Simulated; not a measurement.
# C2CuRb, PBE with spin-orbit coupling: a self-consistent calculation at fixed positions

Program: an electronic-structure code (development build), plane waves with its own PAW datasets. The cell is strained, with displaced atoms. It was generated, and needn't be a real material.

## Input

Lengths are in Å, energies in eV and positions fractional. Keys for the starting density, mixing and convergence are left out.

```yaml
crystal:
  lattice:
    - [4.545566, -0.046822, 0.015058]
    - [-0.046822, 4.682177, -0.001916]
    - [0.0166, -0.002112, 4.920485]
  atoms:
    - { symbol: C, position: [0.006161, 0.999461, 0.363133] }
    - { symbol: C, position: [0.008024, 0.000129, 0.615357] }
    - { symbol: Cu, position: [0.982026, 0.017475, 0.980616], spin: 1, spin_axis: [0.00337, -0.00043, 0.99999] }
    - { symbol: Rb, position: [0.477872, 0.451384, 0.50535] }
kpoints:
  mp_grid: { grid: [4, 4, 4], shift: [0.0, 0.5, 0.0] }
magnetization:
  noncollinear: true
  spin_orbit: true
scf:
  occupations: { method: cold, width: 0.024 }
hamiltonian:
  pseudopotentials: { kind: paw_fr }
  xc: pbe
basis:
  ecutwfc: 420
```

## Result

- Free energy: -10394.0546 eV per cell, -2598.5136 eV per atom (its zero depends on the PAW datasets)
- Energy extrapolated to zero smearing: -10394.0546 eV per cell
- Valence electrons: 36
- k-points at the start of the run: 64
- Spin: spinor wavefunctions, with every site's spin moment under 0.01 μB

Electrons near each atom are the smooth valence density's integral over a sphere (radii in Å: C 1.06, Cu 1.40, Rb 1.40). The spheres may overlap, only waves up to 11 Å⁻¹ are summed, and the values aren't ionic charges.

| Atom | Electrons |
|---|---|
| C 1 | 4.30 |
| C 2 | 4.38 |
| Cu 3 | 18.96 |
| Rb 4 | 7.45 |

Long-wave Fourier components of the smooth valence density, as its integral over the cell times exp(-iG·r), in electrons:

| h k l | d, Å | Re | Im |
|---|---|---|---|
| 0 0 1 | 4.920 | 5.67 | 1.96 |
| 0 1 0 | 4.681 | 17.4 | -3.70 |
| 1 0 0 | 4.545 | 17.1 | 0.74 |
| 0 1 -1 | 3.393 | 15.7 | -1.66 |
| 0 1 1 | 3.390 | 16.2 | 1.23 |
| 1 0 1 | 3.350 | 15.9 | 3.94 |
| 1 0 -1 | 3.328 | 16.2 | 1.06 |
| 1 -1 0 | 3.295 | 24.5 | 2.34 |
| 1 1 0 | 3.228 | 24.2 | 1.76 |
| 1 -1 1 | 2.744 | 6.53 | 5.37 |
| 1 -1 -1 | 2.731 | 7.25 | 2.18 |
| 1 1 1 | 2.704 | 7.52 | 0.23 |
| 1 1 -1 | 2.694 | 7.61 | -2.98 |
| 0 0 2 | 2.460 | 15.7 | 2.95 |

This state isn't known to be the ground state.
